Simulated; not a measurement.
# Na2H2, PBE: a self-consistent calculation at fixed positions

Program: an electronic-structure code (development build), plane waves with its own PAW datasets. The cell is disordered. It was generated, and needn't be a real material.

## Input

Lengths are in Å, energies in eV and positions fractional. Keys for the starting density, mixing and convergence are left out.

```yaml
crystal:
  lattice:
    - [3.490641, -0.586339, -0.632476]
    - [-0.475185, 4.655261, -0.351128]
    - [0.497062, -0.142211, 3.763825]
  atoms:
    - { symbol: Na, position: [0.613645, 0.715862, 0.575484] }
    - { symbol: Na, position: [0.944983, 0.238544, 0.161716] }
    - { symbol: H, position: [0.971399, 0.756479, 0.080311] }
    - { symbol: H, position: [0.348663, 0.954471, 0.032468] }
kpoints:
  mp_grid: { grid: [5, 4, 5], shift: [0.0, 0.5, 0.0] }
magnetization:
  spin_polarized: false
scf:
  occupations: { method: fermi_dirac }
  lower_state_search: "off"
hamiltonian:
  pseudopotentials: { kind: paw }
  xc: pbe
basis:
  ecutwfc: 420
```

## Result

- Free energy: -3003.2934 eV per cell, -750.8234 eV per atom (its zero depends on the PAW datasets)
- Energy extrapolated to zero smearing: -3003.2842 eV per cell
- Valence electrons: 20
- k-points at the start of the run: 50
- Spin: not polarised

Electrons near each atom are the smooth valence density's integral over a sphere (radii in Å: Na 1.40, H 0.66). The spheres may overlap, only waves up to 11 Å⁻¹ are summed, and the values aren't ionic charges.

| Atom | Electrons |
|---|---|
| Na 1 | 8.29 |
| Na 2 | 8.33 |
| H 3 | 0.59 |
| H 4 | 0.58 |

Long-wave Fourier components of the smooth valence density, as its integral over the cell times exp(-iG·r), in electrons:

| h k l | d, Å | Re | Im |
|---|---|---|---|
| 0 1 0 | 4.503 | -0.13 | 1.01 |
| 0 0 1 | 3.759 | -0.91 | -3.45 |
| 1 0 0 | 3.474 | 1.52 | 6.59 |
| 1 -1 0 | 3.168 | 3.15 | 9.27 |
| 0 1 -1 | 3.106 | 10.5 | -7.37 |
| 0 1 1 | 2.707 | -5.78 | -9.27 |
| 1 0 -1 | 2.652 | 7.57 | 4.60 |
| 1 1 0 | 2.465 | -0.88 | -10.9 |
| 1 0 1 | 2.461 | 7.17 | -9.98 |
| 1 -1 1 | 2.459 | -2.56 | 2.63 |
| 1 -1 -1 | 2.388 | -8.35 | -4.53 |
| 0 2 0 | 2.252 | -11.1 | -2.99 |
| 1 1 -1 | 2.195 | 5.34 | 4.80 |
| 1 -2 0 | 2.156 | -4.07 | -6.56 |

This state isn't known to be the ground state.
